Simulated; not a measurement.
# PrBiMg2Pt2Ge2, r2SCAN: a self-consistent calculation at fixed positions

Program: an electronic-structure code (development build), plane waves with its own PAW datasets. The cell is a stack of two films. It was generated, and needn't be a real material.

## Input

Lengths are in Å, energies in eV and positions fractional. Keys for the starting density, mixing and convergence are left out.

```yaml
crystal:
  lattice:
    - [4.08525, -0.002782, -0.00558]
    - [-0.002782, 4.058204, 0.001435]
    - [-0.015751, 0.004052, 11.513399]
  atoms:
    - { symbol: Pr, position: [0.383451, 0.917032, 0.250983] }
    - { symbol: Bi, position: [0.922712, 0.391454, 0.081619] }
    - { symbol: Mg, position: [0.688739, 0.54128, 0.64186] }
    - { symbol: Mg, position: [0.154999, 0.068725, 0.673268] }
    - { symbol: Pt, position: [0.175196, 0.516986, 0.458443] }
    - { symbol: Pt, position: [0.673336, 0.035081, 0.879871] }
    - { symbol: Ge, position: [0.135722, 0.511735, 0.798216] }
    - { symbol: Ge, position: [0.62232, 0.080999, 0.539403] }
kpoints:
  mp_grid: { grid: [5, 5, 2], shift: [0.0, 0.0, 0.5] }
magnetization:
  spin_polarized: false
scf:
  occupations: { method: fermi_dirac }
  lower_state_search: standard
hamiltonian:
  pseudopotentials: { kind: paw }
  xc: r2scan
basis:
  ecutwfc: 500
```

## Result

- Free energy: -56888.9169 eV per cell, -7111.1146 eV per atom (its zero depends on the PAW datasets)
- Energy extrapolated to zero smearing: -56888.6891 eV per cell
- Valence electrons: 112
- k-points at the start of the run: 25
- Spin: not polarised

Electrons near each atom are the smooth valence density's integral over a sphere (radii in Å: Pr 1.40, Bi 1.40, Mg 1.40, Pt 1.40, Ge 1.40). The spheres may overlap, only waves up to 11 Å⁻¹ are summed, and the values aren't ionic charges.

| Atom | Electrons |
|---|---|
| Pr 1 | 10.30 |
| Bi 2 | 12.82 |
| Mg 3 | 9.42 |
| Mg 4 | 9.35 |
| Pt 5 | 16.80 |
| Pt 6 | 16.70 |
| Ge 7 | 12.89 |
| Ge 8 | 13.11 |

Long-wave Fourier components of the smooth valence density, as its integral over the cell times exp(-iG·r), in electrons:

| h k l | d, Å | Re | Im |
|---|---|---|---|
| 0 0 1 | 11.513 | -11.4 | 20.7 |
| 0 0 2 | 5.757 | 4.89 | -1.76 |
| 1 0 0 | 4.085 | 4.00 | -0.35 |
| 0 1 0 | 4.058 | -3.37 | -10.1 |
| 1 0 -1 | 3.853 | 14.8 | 10.5 |
| 1 0 1 | 3.847 | -0.61 | 14.5 |
| 0 0 3 | 3.838 | -19.2 | 1.48 |
| 0 1 1 | 3.828 | 9.05 | -1.25 |
| 0 1 -1 | 3.827 | -0.64 | -5.16 |
| 1 0 -2 | 3.336 | -8.63 | 15.3 |
| 1 0 2 | 3.327 | 7.04 | 9.56 |
| 0 1 2 | 3.318 | -11.0 | -5.64 |
| 0 1 -2 | 3.316 | 1.70 | -11.6 |
| 1 -1 0 | 2.881 | -30.7 | 17.1 |

This state isn't known to be the ground state.
